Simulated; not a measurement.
# Sc6Pd2C8, r2SCAN: a self-consistent calculation at fixed positions

Program: an electronic-structure code (development build), plane waves with its own PAW datasets. The cell is a known structure type with other elements put in, then strained and with its atoms displaced. It was generated, and needn't be a real material.

## Input

Lengths are in Å, energies in eV and positions fractional. Keys for the starting density, mixing and convergence are left out.

```yaml
crystal:
  lattice:
    - [-0.018107, 4.614627, 0.00424]
    - [6.559436, -2.333139, 0.028415]
    - [1.740128, -0.013054, -6.513896]
  atoms:
    - { symbol: Sc, position: [0.505406, 0.0147, 0.989597] }
    - { symbol: Sc, position: [0.508873, 0.006466, 0.490418] }
    - { symbol: Sc, position: [0.212205, 0.382714, 0.866754] }
    - { symbol: Sc, position: [0.81791, 0.62943, 0.085612] }
    - { symbol: Sc, position: [0.197735, 0.374097, 0.39453] }
    - { symbol: Sc, position: [0.817441, 0.614528, 0.598129] }
    - { symbol: Pd, position: [0.979152, 0.992772, 0.72039] }
    - { symbol: Pd, position: [0.032349, 0.016998, 0.253422] }
    - { symbol: C, position: [0.80661, 0.25019, 0.707739] }
    - { symbol: C, position: [0.543815, 0.739721, 0.329257] }
    - { symbol: C, position: [0.233793, 0.743549, 0.304749] }
    - { symbol: C, position: [0.45526, 0.262928, 0.700622] }
    - { symbol: C, position: [0.527754, 0.736078, 0.809924] }
    - { symbol: C, position: [0.776998, 0.249315, 0.185317] }
    - { symbol: C, position: [0.4517, 0.246937, 0.203248] }
    - { symbol: C, position: [0.198944, 0.744785, 0.804904] }
kpoints:
  mp_grid: { grid: [4, 3, 3], shift: [0.5, 0.5, 0.0] }
magnetization:
  spin_polarized: false
scf:
  occupations: { method: cold, width: 0.0276 }
  lower_state_search: "off"
hamiltonian:
  pseudopotentials: { kind: paw }
  xc: r2scan
basis:
  ecutwfc: 500
```

## Result

- Free energy: -28834.4829 eV per cell, -1802.1552 eV per atom (its zero depends on the PAW datasets)
- Energy extrapolated to zero smearing: -28834.4829 eV per cell
- Valence electrons: 134
- k-points at the start of the run: 18
- Spin: not polarised

Electrons near each atom are the smooth valence density's integral over a sphere (radii in Å: Sc 1.40, Pd 1.40, C 1.06). The spheres may overlap, only waves up to 11 Å⁻¹ are summed, and the values aren't ionic charges.

| Atom | Electrons |
|---|---|
| Sc 1 | 9.78 |
| Sc 2 | 9.84 |
| Sc 3 | 9.92 |
| Sc 4 | 9.60 |
| Sc 5 | 9.73 |
| Sc 6 | 9.73 |
| Pd 7 | 17.65 |
| Pd 8 | 17.67 |
| C 9 | 3.89 |
| C 10 | 4.02 |
| C 11 | 4.01 |
| C 12 | 3.90 |
| C 13 | 3.94 |
| C 14 | 3.96 |
| C 15 | 4.09 |
| C 16 | 3.95 |

Long-wave Fourier components of the smooth valence density, as its integral over the cell times exp(-iG·r), in electrons:

| h k l | d, Å | Re | Im |
|---|---|---|---|
| 0 0 1 | 6.522 | -4.06 | 2.02 |
| 0 1 0 | 6.336 | 22.9 | -2.31 |
| 0 1 1 | 5.260 | -4.26 | -1.95 |
| 1 -1 0 | 4.346 | 17.3 | -0.80 |
| 1 0 0 | 4.326 | 14.5 | -1.58 |
| 0 1 -1 | 4.059 | -0.51 | 2.45 |
| 1 -1 -1 | 3.775 | -0.31 | -2.59 |
| 1 0 1 | 3.755 | -6.67 | 1.60 |
| 1 -1 1 | 3.477 | -5.61 | -1.79 |
| 1 0 -1 | 3.472 | 0.95 | 0.02 |
| 0 0 2 | 3.261 | -19.4 | -0.08 |
| 0 1 2 | 3.255 | -9.20 | 0.77 |
| 0 2 1 | 3.185 | -7.66 | -1.11 |
| 0 2 0 | 3.168 | 18.0 | -3.98 |

This state isn't known to be the ground state.
